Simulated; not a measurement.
# PdRb2Cl6, HSE06: a self-consistent calculation at fixed positions

Program: an electronic-structure code (development build), plane waves with its own PAW datasets. The cell is a known structure type with other elements put in, then strained and with its atoms displaced. It was generated, and needn't be a real material.

## Input

Lengths are in Å, energies in eV and positions fractional. Keys for the starting density, mixing and convergence are left out.

```yaml
crystal:
  lattice:
    - [0.004944, 4.719737, 4.720995]
    - [4.720434, 0.000538, 4.725401]
    - [4.719382, 4.723092, 0.00159]
  atoms:
    - { symbol: Pd, position: [0.008444, 0.015229, 0.992394] }
    - { symbol: Rb, position: [0.256209, 0.245865, 0.259946] }
    - { symbol: Rb, position: [0.767485, 0.726778, 0.769626] }
    - { symbol: Cl, position: [0.777997, 0.247511, 0.194076] }
    - { symbol: Cl, position: [0.237373, 0.763867, 0.253986] }
    - { symbol: Cl, position: [0.210382, 0.777437, 0.728593] }
    - { symbol: Cl, position: [0.718919, 0.314602, 0.743846] }
    - { symbol: Cl, position: [0.245302, 0.250292, 0.762945] }
    - { symbol: Cl, position: [0.728114, 0.776059, 0.239408] }
kpoints:
  mp_grid: { grid: [2, 2, 2], shift: [0, 0, 0] }
magnetization:
  spin_polarized: false
scf:
  occupations: { method: fermi_dirac }
hamiltonian:
  pseudopotentials: { kind: paw }
  xc: hse06
basis:
  ecutwfc: 420
```

## Result

The hybrid ran on the mesh above. Its free energy and density were then corrected to a 4×4×4 mesh, by adding the change that a PBE run showed between the two meshes.

- Free energy: -20004.8041 eV per cell, -2222.7560 eV per atom (its zero depends on the PAW datasets)
- Valence electrons: 78
- k-points at the start of the run: 8
- Spin: not polarised

Electrons near each atom are the smooth valence density's integral over a sphere (radii in Å: Pd 1.40, Rb 1.40, Cl 1.28). The spheres may overlap, only waves up to 11 Å⁻¹ are summed, and the values aren't ionic charges.

| Atom | Electrons |
|---|---|
| Pd 1 | 17.66 |
| Rb 2 | 7.48 |
| Rb 3 | 7.51 |
| Cl 4 | 6.48 |
| Cl 5 | 6.22 |
| Cl 6 | 6.26 |
| Cl 7 | 6.16 |
| Cl 8 | 6.28 |
| Cl 9 | 6.20 |

Long-wave Fourier components of the smooth valence density, as the integral over the cell of the density times exp(-iG·r), in electrons:

| h k l | d, Å | Re | Im |
|---|---|---|---|
| 1 1 1 | 5.453 | 15.4 | -1.50 |
| 0 1 0 | 5.452 | 14.8 | -1.20 |
| 0 0 1 | 5.451 | 17.5 | 1.05 |
| 1 0 0 | 5.446 | 17.0 | -0.84 |
| 1 1 0 | 4.722 | 12.3 | -3.93 |
| 1 0 1 | 4.721 | 12.4 | 4.20 |
| 0 1 1 | 4.717 | 12.5 | -5.79 |
| 0 1 -1 | 3.340 | 13.4 | 0.00 |
| 1 2 1 | 3.340 | 12.8 | -5.30 |
| 1 1 2 | 3.338 | 14.2 | -5.13 |
| 2 1 1 | 3.338 | 13.0 | -2.47 |
| 1 -1 0 | 3.336 | 14.4 | -3.53 |
| 1 0 -1 | 3.335 | 14.1 | 0.79 |
| 1 2 0 | 2.849 | 8.92 | -1.96 |

This state isn't known to be the ground state.
